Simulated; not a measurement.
# SrF2, a composed functional: a self-consistent calculation at fixed positions

Program: an electronic-structure code (development build), plane waves with its own PAW datasets. The cell matches entry 9016413 of the Crystallography Open Database, at 1.048 times its volume per atom.

## Input

Lengths are in Å, energies in eV and positions fractional. Keys for the starting density, mixing and convergence are left out.

```yaml
crystal:
  lattice:
    - [0.0, 2.901748, 2.901748]
    - [2.901748, 0.0, 2.901748]
    - [2.901748, 2.901748, 0.0]
  atoms:
    - { symbol: Sr, position: [0.0, 0.0, 0.0] }
    - { symbol: F, position: [0.25, 0.25, 0.25] }
    - { symbol: F, position: [0.75, 0.75, 0.75] }
kpoints:
  mp_grid: { grid: [5, 5, 5], shift: [0.0, 0.0, 0.0] }
magnetization:
  spin_polarized: false
scf:
  occupations: { method: gaussian, width: 0.0653 }
  lower_state_search: "off"
hamiltonian:
  pseudopotentials: { kind: paw }
  xc: { exchange: r2scan, correlation: pbe }
basis:
  ecutwfc: 500
```

## Result

- Free energy: -5181.1477 eV per cell, -1727.0492 eV per atom (its zero depends on the PAW datasets)
- Energy extrapolated to zero smearing: -5181.1477 eV per cell
- Valence electrons: 24
- k-points at the start of the run: 10
- Spin: not polarised

Electrons near each atom are the smooth valence density's integral over a sphere (radii in Å: Sr 1.40, F 0.96). The spheres may overlap, only waves up to 11 Å⁻¹ are summed, and the values aren't ionic charges.

| Atom | Electrons |
|---|---|
| Sr 1 | 8.03 |
| F 2 | 6.78 |
| F 3 | 6.78 |

Long-wave Fourier components of the smooth valence density, as its integral over the cell times exp(-iG·r), in electrons:

| h k l | d, Å | Re | Im |
|---|---|---|---|
| 0 0 1 | 3.351 | 5.30 | 0.00 |
| 0 1 0 | 3.351 | 5.30 | 0.00 |
| 1 0 0 | 3.351 | 5.30 | 0.00 |
| 1 1 1 | 3.351 | 5.30 | 0.00 |
| 0 1 1 | 2.902 | -6.51 | 0.00 |
| 1 0 1 | 2.902 | -6.51 | 0.00 |
| 1 1 0 | 2.902 | -6.51 | 0.00 |
| 0 1 -1 | 2.052 | 10.8 | 0.00 |
| 1 0 -1 | 2.052 | 10.8 | 0.00 |
| 1 1 2 | 2.052 | 10.8 | 0.00 |
| 1 2 1 | 2.052 | 10.8 | 0.00 |
| 1 -1 0 | 2.052 | 10.8 | 0.00 |
| 2 1 1 | 2.052 | 10.8 | 0.00 |
| 0 1 2 | 1.750 | 1.56 | 0.00 |

This state isn't known to be the ground state.
